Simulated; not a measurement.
# Cu12B8Li4, a composed functional: a self-consistent calculation at fixed positions

Program: an electronic-structure code (development build), plane waves with its own PAW datasets. The cell is disordered. It was generated, and needn't be a real material.

## Input

Lengths are in Å, energies in eV and positions fractional. Keys for the starting density, mixing and convergence are left out.

```yaml
crystal:
  lattice:
    - [6.287812, -0.125785, -2.066563]
    - [-1.175831, 6.463757, 1.91534]
    - [4.881624, -0.640798, 5.006308]
  atoms:
    - { symbol: Cu, position: [0.360759, 0.392349, 0.101088] }
    - { symbol: Cu, position: [0.41944, 0.055544, 0.117561] }
    - { symbol: Cu, position: [0.336902, 0.001139, 0.674385] }
    - { symbol: Cu, position: [0.776512, 0.468332, 0.391986] }
    - { symbol: Cu, position: [0.253313, 0.751379, 0.379595] }
    - { symbol: Cu, position: [0.850918, 0.71747, 0.624236] }
    - { symbol: Cu, position: [0.393324, 0.265244, 0.408966] }
    - { symbol: Cu, position: [0.429021, 0.358522, 0.733681] }
    - { symbol: B, position: [0.160016, 0.50707, 0.981903] }
    - { symbol: B, position: [0.747547, 0.407402, 0.768411] }
    - { symbol: B, position: [0.961431, 0.772965, 0.230413] }
    - { symbol: B, position: [0.84648, 0.483268, 0.061604] }
    - { symbol: B, position: [0.022345, 0.025097, 0.66878] }
    - { symbol: B, position: [0.301026, 0.520302, 0.56963] }
    - { symbol: B, position: [0.574333, 0.883492, 0.411084] }
    - { symbol: B, position: [0.237097, 0.839409, 0.980773] }
    - { symbol: Cu, position: [0.908427, 0.025946, 0.407896] }
    - { symbol: Cu, position: [0.749671, 0.169372, 0.202881] }
    - { symbol: Cu, position: [0.999145, 0.297568, 0.822375] }
    - { symbol: Cu, position: [0.931427, 0.794074, 0.92665] }
    - { symbol: Li, position: [0.458648, 0.716642, 0.728721] }
    - { symbol: Li, position: [0.582645, 0.62151, 0.247822] }
    - { symbol: Li, position: [0.122347, 0.103183, 0.021012] }
    - { symbol: Li, position: [0.056514, 0.37221, 0.462784] }
kpoints:
  mp_grid: { grid: [3, 3, 3], shift: [0.5, 0.5, 0.0] }
magnetization:
  spin_polarized: false
scf:
  occupations: { method: fermi_dirac, width: 0.0105 }
  lower_state_search: "off"
hamiltonian:
  pseudopotentials: { kind: paw }
  xc: { exchange: { slater: 0.13, rpbe: 0.87 }, correlation: pbesol }
basis:
  ecutwfc: 420
```

## Result

- Free energy: -81517.4899 eV per cell, -3396.5621 eV per atom (its zero depends on the PAW datasets)
- Energy extrapolated to zero smearing: -81517.4869 eV per cell
- Valence electrons: 264
- k-points at the start of the run: 14
- Spin: not polarised

Electrons near each atom are the smooth valence density's integral over a sphere (radii in Å: Cu 1.40, B 1.15, Li 1.40). The spheres may overlap, only waves up to 11 Å⁻¹ are summed, and the values aren't ionic charges.

| Atom | Electrons |
|---|---|
| Cu 1 | 18.64 |
| Cu 2 | 18.52 |
| Cu 3 | 18.85 |
| Cu 4 | 18.85 |
| Cu 5 | 18.56 |
| Cu 6 | 18.80 |
| Cu 7 | 18.91 |
| Cu 8 | 18.96 |
| B 9 | 2.68 |
| B 10 | 2.41 |
| B 11 | 2.68 |
| B 12 | 2.77 |
| B 13 | 2.60 |
| B 14 | 2.62 |
| B 15 | 2.59 |
| B 16 | 2.82 |
| Cu 17 | 18.74 |
| Cu 18 | 18.85 |
| Cu 19 | 19.06 |
| Cu 20 | 18.86 |
| Li 21 | 3.54 |
| Li 22 | 3.62 |
| Li 23 | 3.53 |
| Li 24 | 3.44 |

Long-wave Fourier components of the smooth valence density, as its integral over the cell times exp(-iG·r), in electrons:

| h k l | d, Å | Re | Im |
|---|---|---|---|
| 0 1 0 | 6.537 | 6.94 | -29.9 |
| 0 0 1 | 6.254 | -20.7 | -11.7 |
| 1 0 1 | 5.682 | 12.8 | 11.2 |
| 1 0 0 | 5.680 | -0.08 | -10.1 |
| 1 -1 0 | 5.099 | 16.6 | -45.2 |
| 0 1 1 | 4.843 | -12.6 | -21.7 |
| 1 -1 1 | 4.727 | 6.89 | 40.2 |
| 0 1 -1 | 4.253 | 15.3 | -3.75 |
| 1 1 1 | 3.953 | 3.09 | -17.4 |
| 1 1 0 | 3.770 | -3.89 | 26.6 |
| 1 0 2 | 3.491 | 4.86 | 43.1 |
| 1 0 -1 | 3.489 | -9.45 | -25.8 |
| 1 -1 -1 | 3.465 | -10.0 | -13.1 |
| 1 -2 0 | 3.284 | -45.0 | 6.53 |

This state isn't known to be the ground state.
